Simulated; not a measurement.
# Cu2S, PBE: a self-consistent calculation at fixed positions

Program: an electronic-structure code (development build), plane waves with its own PAW datasets. The cell is a known structure type with other elements put in, at an estimated volume. It was generated, and needn't be a real material.

## Input

Lengths are in Å, energies in eV and positions fractional. Keys for the starting density, mixing and convergence are left out.

```yaml
crystal:
  lattice:
    - [0.0, 2.84759743, 2.84759743]
    - [2.84759743, 0.0, 2.84759743]
    - [2.84759743, 2.84759743, 0.0]
  atoms:
    - { symbol: Cu, position: [0.25, 0.25, 0.25], spin: 1, spin_axis: [1.0, 0.0, 0.0] }
    - { symbol: Cu, position: [0.75, 0.75, 0.75], spin: 1, spin_axis: [1.0, 0.0, 0.0] }
    - { symbol: S, position: [0.0, 0.0, 0.0] }
kpoints:
  mp_grid: { grid: [6, 6, 6], shift: [0.0, 0.0, 0.0] }
magnetization:
  noncollinear: true
  spin_orbit: false
  spin_spiral: { q: [-0.317, 0.111, -0.138] }
scf:
  occupations: { method: gaussian, width: 0.0914 }
hamiltonian:
  pseudopotentials: { kind: paw }
  xc: pbe
basis:
  ecutwfc: 420
```

## Result

- Free energy: -14152.4916 eV per cell, -4717.4972 eV per atom (its zero depends on the PAW datasets)
- Energy extrapolated to zero smearing: -14152.4915 eV per cell
- Valence electrons: 44
- k-points at the start of the run: 112
- Spin: spinor wavefunctions, with every site's spin moment under 0.01 μB

Electrons near each atom are the smooth valence density's integral over a sphere (radii in Å: Cu 1.40, S 1.32). The spheres may overlap, only waves up to 11 Å⁻¹ are summed, and the values aren't ionic charges.

| Atom | Electrons |
|---|---|
| Cu 1 | 18.35 |
| Cu 2 | 18.35 |
| S 3 | 5.49 |

Long-wave Fourier components of the smooth valence density, as its integral over the cell times exp(-iG·r), in electrons:

| h k l | d, Å | Re | Im |
|---|---|---|---|
| 0 0 1 | 3.288 | 2.98 | 0.00 |
| 0 1 0 | 3.288 | 2.98 | 0.00 |
| 1 0 0 | 3.288 | 2.98 | 0.00 |
| 1 1 1 | 3.288 | 2.98 | 0.00 |
| 0 1 1 | 2.848 | -26.1 | 0.00 |
| 1 0 1 | 2.848 | -26.1 | 0.00 |
| 1 1 0 | 2.848 | -26.1 | 0.00 |
| 0 1 -1 | 2.014 | 23.8 | 0.00 |
| 1 0 -1 | 2.014 | 23.8 | 0.00 |
| 1 1 2 | 2.014 | 23.8 | 0.00 |
| 1 2 1 | 2.014 | 23.8 | 0.00 |
| 1 -1 0 | 2.014 | 23.8 | 0.00 |
| 2 1 1 | 2.014 | 23.8 | 0.00 |
| 0 1 2 | 1.717 | 0.25 | 0.00 |

This state isn't known to be the ground state.
